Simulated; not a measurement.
# H4Y2, PBE: a self-consistent calculation at fixed positions

Program: an electronic-structure code (development build), plane waves with its own PAW datasets. The cell is strained, with displaced atoms. It was generated, and needn't be a real material.

## Input

Lengths are in Å, energies in eV and positions fractional. Keys for the starting density, mixing and convergence are left out.

```yaml
crystal:
  lattice:
    - [-2.761861, 5.214376, 2.812805]
    - [2.487563, -0.019566, 2.577639]
    - [2.523728, 2.515988, -0.055732]
  atoms:
    - { symbol: H, position: [0.111621, 0.392716, 0.277805] }
    - { symbol: H, position: [0.624085, 0.903003, 0.247536] }
    - { symbol: H, position: [0.375472, 0.133463, 0.721931] }
    - { symbol: H, position: [0.868671, 0.647409, 0.749818] }
    - { symbol: "Y", position: [0.019803, 0.99556, 0.978394] }
    - { symbol: "Y", position: [0.505701, 0.463852, 0.046803] }
kpoints:
  mp_grid: { grid: [3, 6, 6], shift: [0.5, 0.0, 0.5] }
magnetization:
  spin_polarized: false
scf:
  occupations: { method: gaussian, width: 0.0181 }
  lower_state_search: "off"
hamiltonian:
  pseudopotentials: { kind: paw }
  xc: pbe
basis:
  ecutwfc: 420
```

## Result

- Free energy: -7764.6176 eV per cell, -1294.1029 eV per atom (its zero depends on the PAW datasets)
- Energy extrapolated to zero smearing: -7764.6174 eV per cell
- Valence electrons: 26
- k-points at the start of the run: 54
- Spin: not polarised

Electrons near each atom are the smooth valence density's integral over a sphere (radii in Å: H 0.66, Y 1.40). The spheres may overlap, only waves up to 11 Å⁻¹ are summed, and the values aren't ionic charges.

| Atom | Electrons |
|---|---|
| H 1 | 0.71 |
| H 2 | 0.70 |
| H 3 | 0.70 |
| H 4 | 0.68 |
| Y 5 | 8.93 |
| Y 6 | 8.94 |

Long-wave Fourier components of the smooth valence density, as the integral over the cell of the density times exp(-iG·r), in electrons:

| h k l | d, Å | Re | Im |
|---|---|---|---|
| 1 0 0 | 6.263 | -0.04 | -0.72 |
| 2 0 0 | 3.131 | 10.9 | -1.74 |
| 0 1 0 | 3.122 | 0.23 | -1.06 |
| 1 0 1 | 3.071 | 0.30 | 1.98 |
| 0 1 1 | 3.030 | -0.12 | 1.40 |
| 0 0 1 | 3.002 | 9.90 | -0.81 |
| 1 -1 0 | 2.952 | 9.86 | -2.09 |
| 1 1 1 | 2.919 | 10.3 | -0.33 |
| 1 1 0 | 2.659 | 6.27 | 0.67 |
| 1 -1 -1 | 2.569 | 5.94 | -1.51 |
| 2 0 1 | 2.564 | 5.74 | -2.25 |
| 1 0 -1 | 2.448 | -0.04 | -1.83 |
| 2 1 1 | 2.379 | -0.08 | 0.13 |
| 2 -1 0 | 2.371 | 0.04 | 0.19 |

This state isn't known to be the ground state.
